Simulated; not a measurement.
# As2Al2O9Rb2, PBE: a self-consistent calculation at fixed positions

Program: an electronic-structure code (development build), plane waves with its own PAW datasets. The cell is disordered. It was generated, and needn't be a real material.

## Input

Lengths are in Å, energies in eV and positions fractional. Keys for the starting density, mixing and convergence are left out.

```yaml
crystal:
  lattice:
    - [6.131451, -0.390827, -0.316947]
    - [-0.321256, 7.102826, 0.336235]
    - [-0.455251, -1.205541, 6.763642]
  atoms:
    - { symbol: As, position: [0.384809, 0.214289, 0.999907] }
    - { symbol: As, position: [0.675722, 0.857006, 0.981621] }
    - { symbol: Al, position: [0.916909, 0.579587, 0.82144] }
    - { symbol: Al, position: [0.481667, 0.920288, 0.33029] }
    - { symbol: O, position: [0.817287, 0.185167, 0.996865] }
    - { symbol: O, position: [0.071764, 0.900246, 0.024044] }
    - { symbol: O, position: [0.275116, 0.481623, 0.784785] }
    - { symbol: O, position: [0.241857, 0.734229, 0.508344] }
    - { symbol: O, position: [0.358456, 0.484012, 0.509259] }
    - { symbol: O, position: [0.556921, 0.053801, 0.74399] }
    - { symbol: O, position: [0.32353, 0.848293, 0.794349] }
    - { symbol: O, position: [0.38168, 0.236391, 0.346514] }
    - { symbol: O, position: [0.306227, 0.639279, 0.055421] }
    - { symbol: Rb, position: [0.784617, 0.534765, 0.305183] }
    - { symbol: Rb, position: [0.006689, 0.092203, 0.580639] }
kpoints:
  mp_grid: { grid: [3, 3, 3], shift: [0.5, 0.5, 0.0] }
magnetization:
  spin_polarized: false
scf:
  occupations: { method: fermi_dirac }
  lower_state_search: "off"
hamiltonian:
  pseudopotentials: { kind: paw }
  xc: pbe
basis:
  ecutwfc: 420
```

## Result

- Free energy: -22401.1732 eV per cell, -1493.4115 eV per atom (its zero depends on the PAW datasets)
- Energy extrapolated to zero smearing: -22401.0385 eV per cell
- Valence electrons: 108
- k-points at the start of the run: 14
- Spin: not polarised

Electrons near each atom are the smooth valence density's integral over a sphere (radii in Å: As 1.40, Al 1.40, O 0.95, Rb 1.40). The spheres may overlap, only waves up to 11 Å⁻¹ are summed, and the values aren't ionic charges.

| Atom | Electrons |
|---|---|
| As 1 | 13.26 |
| As 2 | 13.52 |
| Al 3 | 1.54 |
| Al 4 | 1.52 |
| O 5 | 5.30 |
| O 6 | 5.30 |
| O 7 | 5.24 |
| O 8 | 5.27 |
| O 9 | 5.17 |
| O 10 | 5.30 |
| O 11 | 5.21 |
| O 12 | 5.34 |
| O 13 | 5.27 |
| Rb 14 | 7.45 |
| Rb 15 | 7.45 |

Long-wave Fourier components of the smooth valence density, as its integral over the cell times exp(-iG·r), in electrons:

| h k l | d, Å | Re | Im |
|---|---|---|---|
| 0 1 0 | 7.006 | 11.0 | 0.84 |
| 0 0 1 | 6.781 | 22.6 | 8.12 |
| 1 0 0 | 6.069 | -18.0 | -14.5 |
| 0 1 -1 | 5.250 | 17.8 | -8.24 |
| 1 -1 0 | 4.902 | 3.39 | 4.78 |
| 1 0 -1 | 4.822 | -16.5 | 9.97 |
| 0 1 1 | 4.566 | 12.3 | 11.2 |
| 1 1 0 | 4.326 | -2.86 | 15.1 |
| 1 0 1 | 4.273 | -2.34 | 5.98 |
| 1 -1 -1 | 3.974 | 15.2 | 9.46 |
| 1 -1 1 | 3.971 | -11.7 | -5.28 |
| 1 1 -1 | 3.969 | -9.34 | 6.24 |
| 0 2 0 | 3.503 | -5.61 | -2.79 |
| 1 1 1 | 3.392 | -16.2 | 10.3 |

This state isn't known to be the ground state.
